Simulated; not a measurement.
# Zn2W2O12Sr4, r2SCAN: a self-consistent calculation at fixed positions

Program: an electronic-structure code (development build), plane waves with its own PAW datasets. The cell is strained, with displaced atoms. It was generated, and needn't be a real material.

## Input

Lengths are in Å, energies in eV and positions fractional. Keys for the starting density, mixing and convergence are left out.

```yaml
crystal:
  lattice:
    - [-3.888861, 7.924218, 3.914892]
    - [3.924721, -0.033865, 4.018481]
    - [3.869304, 3.941554, 0.021552]
  atoms:
    - { symbol: Zn, position: [0.251102, 0.763215, 0.501045] }
    - { symbol: Zn, position: [0.749121, 0.25689, 0.500084] }
    - { symbol: W, position: [0.99352, 0.980294, 0.025468] }
    - { symbol: W, position: [0.500703, 0.503792, 0.995696] }
    - { symbol: O, position: [0.357917, 0.629115, 0.294059] }
    - { symbol: O, position: [0.864401, 0.151836, 0.257408] }
    - { symbol: O, position: [0.135204, 0.849486, 0.292395] }
    - { symbol: O, position: [0.63329, 0.370382, 0.266773] }
    - { symbol: O, position: [0.134222, 0.857837, 0.71342] }
    - { symbol: O, position: [0.633113, 0.361604, 0.714388] }
    - { symbol: O, position: [0.378502, 0.627373, 0.706616] }
    - { symbol: O, position: [0.857215, 0.144771, 0.727545] }
    - { symbol: O, position: [0.140732, 0.438766, 0.708499] }
    - { symbol: O, position: [0.638707, 0.900504, 0.721086] }
    - { symbol: O, position: [0.362745, 0.093395, 0.261938] }
    - { symbol: O, position: [0.867575, 0.596875, 0.260908] }
    - { symbol: Sr, position: [0.129735, 0.378829, 0.241423] }
    - { symbol: Sr, position: [0.623619, 0.87269, 0.24947] }
    - { symbol: Sr, position: [0.373492, 0.117317, 0.768885] }
    - { symbol: Sr, position: [0.87684, 0.624456, 0.755173] }
kpoints:
  mp_grid: { grid: [2, 4, 4], shift: [0.0, 0.0, 0.0] }
magnetization:
  spin_polarized: false
scf:
  occupations: { method: fermi_dirac }
  lower_state_search: "off"
hamiltonian:
  pseudopotentials: { kind: paw }
  xc: r2scan
basis:
  ecutwfc: 500
```

## Result

- Free energy: -48494.3429 eV per cell, -2424.7171 eV per atom (its zero depends on the PAW datasets)
- Energy extrapolated to zero smearing: -48494.2800 eV per cell
- Valence electrons: 164
- k-points at the start of the run: 20
- Spin: not polarised

Electrons near each atom are the smooth valence density's integral over a sphere (radii in Å: Zn 1.40, W 1.40, O 0.95, Sr 1.40). The spheres may overlap, only waves up to 11 Å⁻¹ are summed, and the values aren't ionic charges.

| Atom | Electrons |
|---|---|
| Zn 1 | 15.20 |
| Zn 2 | 14.36 |
| W 3 | 12.09 |
| W 4 | 12.12 |
| O 5 | 5.72 |
| O 6 | 5.72 |
| O 7 | 5.73 |
| O 8 | 5.71 |
| O 9 | 5.79 |
| O 10 | 5.78 |
| O 11 | 5.72 |
| O 12 | 5.72 |
| O 13 | 5.71 |
| O 14 | 5.70 |
| O 15 | 5.75 |
| O 16 | 5.73 |
| Sr 17 | 8.02 |
| Sr 18 | 8.03 |
| Sr 19 | 8.03 |
| Sr 20 | 8.04 |

Long-wave Fourier components of the smooth valence density, as its integral over the cell times exp(-iG·r), in electrons:

| h k l | d, Å | Re | Im |
|---|---|---|---|
| 1 0 0 | 9.055 | -0.66 | 0.32 |
| 0 1 0 | 4.828 | -1.93 | 2.71 |
| 1 0 1 | 4.759 | -0.28 | -0.11 |
| 0 1 1 | 4.715 | 0.22 | -2.75 |
| 1 -1 0 | 4.607 | -9.89 | -2.05 |
| 1 1 1 | 4.555 | -12.5 | 1.09 |
| 2 0 0 | 4.527 | -8.69 | 0.60 |
| 0 0 1 | 4.521 | -10.1 | -1.45 |
| 1 1 0 | 3.981 | 34.4 | 1.55 |
| 2 0 1 | 3.960 | 34.3 | 2.53 |
| 1 -1 -1 | 3.887 | 34.3 | 0.51 |
| 2 -1 0 | 3.634 | -2.75 | -1.04 |
| 2 1 1 | 3.632 | 0.35 | 1.36 |
| 1 0 -1 | 3.578 | 0.94 | 3.99 |

This state isn't known to be the ground state.
